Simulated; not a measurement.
# La2Co2As2O2, PBE +U with spin-orbit coupling: a self-consistent calculation at fixed positions

Program: an electronic-structure code (development build), plane waves with its own PAW datasets. The cell is a known structure type with other elements put in, at an estimated volume. It was generated, and needn't be a real material.

## Input

Lengths are in Å, energies in eV and positions fractional. Keys for the starting density, mixing and convergence are left out.

```yaml
crystal:
  lattice:
    - [4.085884, 0.0, 0.0]
    - [0.0, 4.085884, 0.0]
    - [0.0, 0.0, 8.850405]
  atoms:
    - { symbol: La, position: [0.25, 0.25, 0.14154] }
    - { symbol: La, position: [0.75, 0.75, 0.85846] }
    - { symbol: Co, position: [0.75, 0.25, 0.5], spin: 3, spin_axis: [-0.87435, 0.36192, 0.32329] }
    - { symbol: Co, position: [0.25, 0.75, 0.5], spin: 3, spin_axis: [-0.04266, 0.99068, 0.12936] }
    - { symbol: As, position: [0.25, 0.25, 0.6512] }
    - { symbol: As, position: [0.75, 0.75, 0.3488] }
    - { symbol: O, position: [0.75, 0.25, 0.0] }
    - { symbol: O, position: [0.25, 0.75, 0.0] }
kpoints:
  mp_grid: { grid: [5, 5, 2], shift: [0.5, 0.5, 0.5] }
magnetization:
  noncollinear: true
  spin_orbit: true
scf:
  occupations: { method: gaussian, width: 0.1412 }
hamiltonian:
  pseudopotentials: { kind: paw_fr }
  xc: pbe
  hubbard:
    projectors: all-electron-ortho-atomic
    sites: [{ species: Co, l: d, u: 6.1, j: 0.84 }]
basis:
  ecutwfc: 420
```

## Result

- Free energy: -33616.0217 eV per cell, -4202.0027 eV per atom (its zero depends on the PAW datasets)
- Energy extrapolated to zero smearing: -33616.0081 eV per cell
- Valence electrons: 98
- k-points at the start of the run: 50
- Spin: spinor wavefunctions
- Total spin moment of the cell: about (0.0, 0.0, 0.0) μB

Electrons near each atom are the smooth valence density's integral over a sphere (radii in Å: La 1.40, Co 1.39, As 1.40, O 0.95). The spheres may overlap, only waves up to 11 Å⁻¹ are summed, and the values aren't ionic charges. The spin moments are the program's own, under a smooth weight round each atom that overlaps its neighbours', so an atom can show some of a neighbour's spin and they needn't add up to the total.

| Atom | Electrons | Spin moment (x, y, z), μB |
|---|---|---|
| La 1 | 8.27 | 0.00, 0.00, 0.00 |
| La 2 | 8.27 | 0.00, 0.00, 0.00 |
| Co 3 | 16.53 | 1.42, 0.23, -0.95 |
| Co 4 | 16.53 | -1.42, -0.24, 0.95 |
| As 5 | 14.23 | 0.00, 0.00, 0.00 |
| As 6 | 14.23 | 0.00, 0.00, 0.00 |
| O 7 | 5.70 | 0.00, 0.00, 0.00 |
| O 8 | 5.70 | 0.00, 0.00, 0.00 |

Eigenvalues of the Hubbard occupation matrices (spin and orbital together):

- Co 3 3d: 0.04 0.06 0.92 0.93 0.93 0.94 0.95 0.95 0.98 0.99
- Co 4 3d: 0.04 0.06 0.92 0.93 0.93 0.94 0.95 0.95 0.98 0.99

Long-wave Fourier components of the smooth valence density, as its integral over the cell times exp(-iG·r), in electrons:

| h k l | d, Å | Re | Im |
|---|---|---|---|
| 0 0 1 | 8.850 | -25.4 | 0.00 |
| 0 0 2 | 4.425 | 29.3 | 0.00 |
| 0 1 1 | 3.710 | 10.0 | 0.00 |
| 0 1 -1 | 3.710 | -10.0 | 0.00 |
| 1 0 1 | 3.710 | 10.0 | 0.00 |
| 1 0 -1 | 3.710 | -10.0 | 0.00 |
| 0 1 2 | 3.002 | -26.9 | 0.00 |
| 0 1 -2 | 3.002 | 26.9 | 0.00 |
| 1 0 2 | 3.002 | -26.9 | 0.00 |
| 1 0 -2 | 3.002 | 26.9 | 0.00 |
| 0 0 3 | 2.950 | -3.77 | 0.00 |
| 1 1 0 | 2.889 | 6.34 | 0.00 |
| 1 -1 0 | 2.889 | -6.34 | 0.00 |
| 1 1 1 | 2.747 | -8.74 | 0.00 |

This state isn't known to be the ground state.
